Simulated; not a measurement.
# Ag2Te4Ga, PBE: a self-consistent calculation at fixed positions

Program: an electronic-structure code (development build), plane waves with its own PAW datasets. The cell is a crystal's, with a point defect. It was generated, and needn't be a real material.

## Input

Lengths are in Å, energies in eV and positions fractional. Keys for the starting density, mixing and convergence are left out.

```yaml
crystal:
  lattice:
    - [0.036881, 6.273101, 0.070331]
    - [6.459384, 0.036881, -0.039084]
    - [3.285239, 3.088216, -6.250141]
  atoms:
    - { symbol: Ag, position: [0.04344, 0.004851, 0.01633] }
    - { symbol: Ag, position: [0.741262, 0.253611, 0.492435] }
    - { symbol: Te, position: [0.366707, 0.361858, 0.769709] }
    - { symbol: Te, position: [0.623531, 0.122838, 0.231962] }
    - { symbol: Te, position: [0.912639, 0.89197, 0.742209] }
    - { symbol: Te, position: [0.121711, 0.62416, 0.237882] }
    - { symbol: Ga, position: [0.487064, 0.493874, 0.004765] }
kpoints:
  mp_grid: { grid: [3, 3, 3], shift: [0.0, 0.0, 0.0] }
magnetization:
  spin_polarized: false
scf:
  occupations: { method: fermi_dirac }
  lower_state_search: "off"
hamiltonian:
  pseudopotentials: { kind: paw }
  xc: pbe
basis:
  ecutwfc: 420
```

## Result

- Free energy: -46883.2399 eV per cell, -6697.6057 eV per atom (its zero depends on the PAW datasets)
- Energy extrapolated to zero smearing: -46883.1311 eV per cell
- Valence electrons: 115
- k-points at the start of the run: 14
- Spin: not polarised

Electrons near each atom are the smooth valence density's integral over a sphere (radii in Å: Ag 1.40, Te 1.40, Ga 1.40). The spheres may overlap, only waves up to 11 Å⁻¹ are summed, and the values aren't ionic charges.

| Atom | Electrons |
|---|---|
| Ag 1 | 18.23 |
| Ag 2 | 18.00 |
| Te 3 | 14.11 |
| Te 4 | 14.03 |
| Te 5 | 13.94 |
| Te 6 | 14.12 |
| Ga 7 | 11.87 |

Long-wave Fourier components of the smooth valence density, as its integral over the cell times exp(-iG·r), in electrons:

| h k l | d, Å | Re | Im |
|---|---|---|---|
| 0 0 1 | 6.264 | 15.2 | -2.90 |
| 0 1 1 | 5.769 | 5.38 | 14.2 |
| 0 1 0 | 5.713 | 6.80 | -19.4 |
| 1 0 0 | 5.658 | 6.37 | 8.38 |
| 1 0 1 | 5.559 | 6.77 | -22.0 |
| 1 1 1 | 4.526 | 9.70 | -0.11 |
| 1 -1 0 | 4.473 | 10.0 | -6.57 |
| 1 -1 -1 | 3.683 | 35.5 | -44.3 |
| 1 1 0 | 3.682 | 39.5 | 40.3 |
| 1 1 2 | 3.656 | 37.2 | -47.1 |
| 1 -1 1 | 3.599 | 37.5 | 39.9 |
| 0 1 2 | 3.527 | 5.44 | -18.9 |
| 1 0 -1 | 3.512 | 0.23 | -20.2 |
| 0 1 -1 | 3.488 | 2.71 | 11.2 |

This state isn't known to be the ground state.
